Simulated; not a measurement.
# Bi2O2Cd2Se, r2SCAN: a self-consistent calculation at fixed positions

Program: an electronic-structure code (development build), plane waves with its own PAW datasets. The cell is a crystal's, with a point defect. It was generated, and needn't be a real material.

## Input

Lengths are in Å, energies in eV and positions fractional. Keys for the starting density, mixing and convergence are left out.

```yaml
crystal:
  lattice:
    - [4.009506, -0.029656, 0.020668]
    - [-0.029656, 4.008711, -0.010036]
    - [0.036434, -0.017692, 7.099799]
  atoms:
    - { symbol: Bi, position: [0.005036, 0.495901, 0.133788] }
    - { symbol: Bi, position: [0.489241, 0.991376, 0.875025] }
    - { symbol: O, position: [0.009114, 0.009019, 0.012611] }
    - { symbol: O, position: [0.47895, 0.512302, 0.995753] }
    - { symbol: Cd, position: [0.986152, 0.505462, 0.666077] }
    - { symbol: Cd, position: [0.511604, 0.999311, 0.332925] }
    - { symbol: Se, position: [0.602516, 0.520974, 0.450738] }
kpoints:
  mp_grid: { grid: [5, 5, 3], shift: [0.0, 0.0, 0.5] }
magnetization:
  spin_polarized: false
scf:
  occupations: { method: fermi_dirac }
  lower_state_search: "off"
hamiltonian:
  pseudopotentials: { kind: paw }
  xc: r2scan
total_charge: -1
basis:
  ecutwfc: 500
```

## Result

- Free energy: -47948.1370 eV per cell, -6849.7339 eV per atom (its zero depends on the PAW datasets)
- Energy extrapolated to zero smearing: -47948.1006 eV per cell
- Valence electrons: 99
- k-points at the start of the run: 38
- Spin: not polarised

Electrons near each atom are the smooth valence density's integral over a sphere (radii in Å: Bi 1.40, O 0.95, Cd 1.40, Se 1.40). The spheres may overlap, only waves up to 11 Å⁻¹ are summed, and the values aren't ionic charges.

| Atom | Electrons |
|---|---|
| Bi 1 | 13.14 |
| Bi 2 | 13.09 |
| O 3 | 5.87 |
| O 4 | 5.87 |
| Cd 5 | 19.22 |
| Cd 6 | 19.50 |
| Se 7 | 16.16 |

Long-wave Fourier components of the smooth valence density, as its integral over the cell times exp(-iG·r), in electrons:

| h k l | d, Å | Re | Im |
|---|---|---|---|
| 0 0 1 | 7.099 | -3.16 | -5.31 |
| 1 0 0 | 4.009 | -10.1 | 8.11 |
| 0 1 0 | 4.008 | -12.6 | 2.66 |
| 0 0 2 | 3.550 | 3.37 | 6.38 |
| 1 0 1 | 3.506 | 10.9 | 5.18 |
| 0 1 -1 | 3.498 | 12.2 | 7.72 |
| 0 1 1 | 3.483 | 11.3 | -10.7 |
| 1 0 -1 | 3.476 | 6.42 | -24.1 |
| 1 -1 0 | 2.856 | -22.9 | -4.59 |
| 1 1 0 | 2.814 | -24.2 | -8.25 |
| 1 0 2 | 2.671 | -10.4 | -37.2 |
| 0 1 -2 | 2.664 | -6.53 | -27.3 |
| 1 -1 1 | 2.659 | 3.51 | 3.48 |
| 0 1 2 | 2.651 | -8.56 | 29.0 |

This state isn't known to be the ground state.
